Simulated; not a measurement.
# Mn6Ge6Zr, LDA: a self-consistent calculation at fixed positions

Program: an electronic-structure code (development build), plane waves with its own PAW datasets. The cell is strained, with displaced atoms. It was generated, and needn't be a real material.

## Input

Lengths are in Å, energies in eV and positions fractional. Keys for the starting density, mixing and convergence are left out.

```yaml
crystal:
  lattice:
    - [2.506818, 4.362375, 0.012471]
    - [-2.513589, 4.366284, -0.001282]
    - [0.021676, 0.010181, 7.908807]
  atoms:
    - { symbol: Mn, position: [0.458736, 0.535421, 0.241402] }
    - { symbol: Mn, position: [0.526983, 0.062455, 0.250848] }
    - { symbol: Mn, position: [0.007289, 0.443856, 0.251459] }
    - { symbol: Mn, position: [0.999139, 0.494565, 0.734402] }
    - { symbol: Mn, position: [0.461795, 0.028468, 0.742803] }
    - { symbol: Mn, position: [0.505827, 0.490176, 0.732138] }
    - { symbol: Ge, position: [0.283641, 0.387925, 0.515426] }
    - { symbol: Ge, position: [0.68239, 0.665253, 0.482576] }
    - { symbol: Zr, position: [0.947205, 0.05629, 0.495885] }
    - { symbol: Ge, position: [0.026632, 0.028155, 0.190604] }
    - { symbol: Ge, position: [0.994971, 0.975659, 0.860027] }
    - { symbol: Ge, position: [0.404274, 0.338653, 0.980272] }
    - { symbol: Ge, position: [0.627944, 0.6552, 0.00101] }
kpoints:
  mp_grid: { grid: [4, 4, 3], shift: [0.0, 0.5, 0.5] }
magnetization:
  spin_polarized: false
scf:
  occupations: { method: fermi_dirac, width: 0.0633 }
  lower_state_search: "off"
hamiltonian:
  pseudopotentials: { kind: paw }
  xc: lda
basis:
  ecutwfc: 420
```

## Result

- Free energy: -52419.3582 eV per cell, -4032.2583 eV per atom (its zero depends on the PAW datasets)
- Energy extrapolated to zero smearing: -52419.2265 eV per cell
- Valence electrons: 186
- k-points at the start of the run: 24
- Spin: not polarised

Electrons near each atom are the smooth valence density's integral over a sphere (radii in Å: Mn 1.40, Ge 1.40, Zr 1.40). The spheres may overlap, only waves up to 11 Å⁻¹ are summed, and the values aren't ionic charges.

| Atom | Electrons |
|---|---|
| Mn 1 | 15.32 |
| Mn 2 | 15.13 |
| Mn 3 | 15.35 |
| Mn 4 | 15.26 |
| Mn 5 | 15.07 |
| Mn 6 | 15.33 |
| Ge 7 | 13.87 |
| Ge 8 | 13.60 |
| Zr 9 | 10.25 |
| Ge 10 | 13.72 |
| Ge 11 | 13.10 |
| Ge 12 | 13.55 |
| Ge 13 | 13.35 |

Long-wave Fourier components of the smooth valence density, as the integral over the cell of the density times exp(-iG·r), in electrons:

| h k l | d, Å | Re | Im |
|---|---|---|---|
| 0 0 1 | 7.909 | -0.55 | -1.19 |
| 1 1 0 | 4.364 | -6.91 | 1.39 |
| 0 1 0 | 4.355 | -21.7 | -10.8 |
| 1 0 0 | 4.349 | -17.8 | -1.95 |
| 0 0 2 | 3.954 | -30.6 | -0.50 |
| 1 1 1 | 3.825 | 8.60 | -4.14 |
| 1 0 1 | 3.821 | -4.19 | -3.46 |
| 0 1 -1 | 3.820 | 10.1 | 3.93 |
| 1 1 -1 | 3.817 | 17.2 | 3.34 |
| 0 1 1 | 3.809 | 4.07 | -2.02 |
| 1 0 -1 | 3.801 | -7.75 | 2.29 |
| 1 0 2 | 2.934 | -7.93 | 10.7 |
| 1 1 2 | 2.934 | 0.65 | 2.73 |
| 0 1 -2 | 2.933 | -1.85 | 2.29 |

This state isn't known to be the ground state. Spin polarisation was switched off, and a magnetic state may lie much lower.
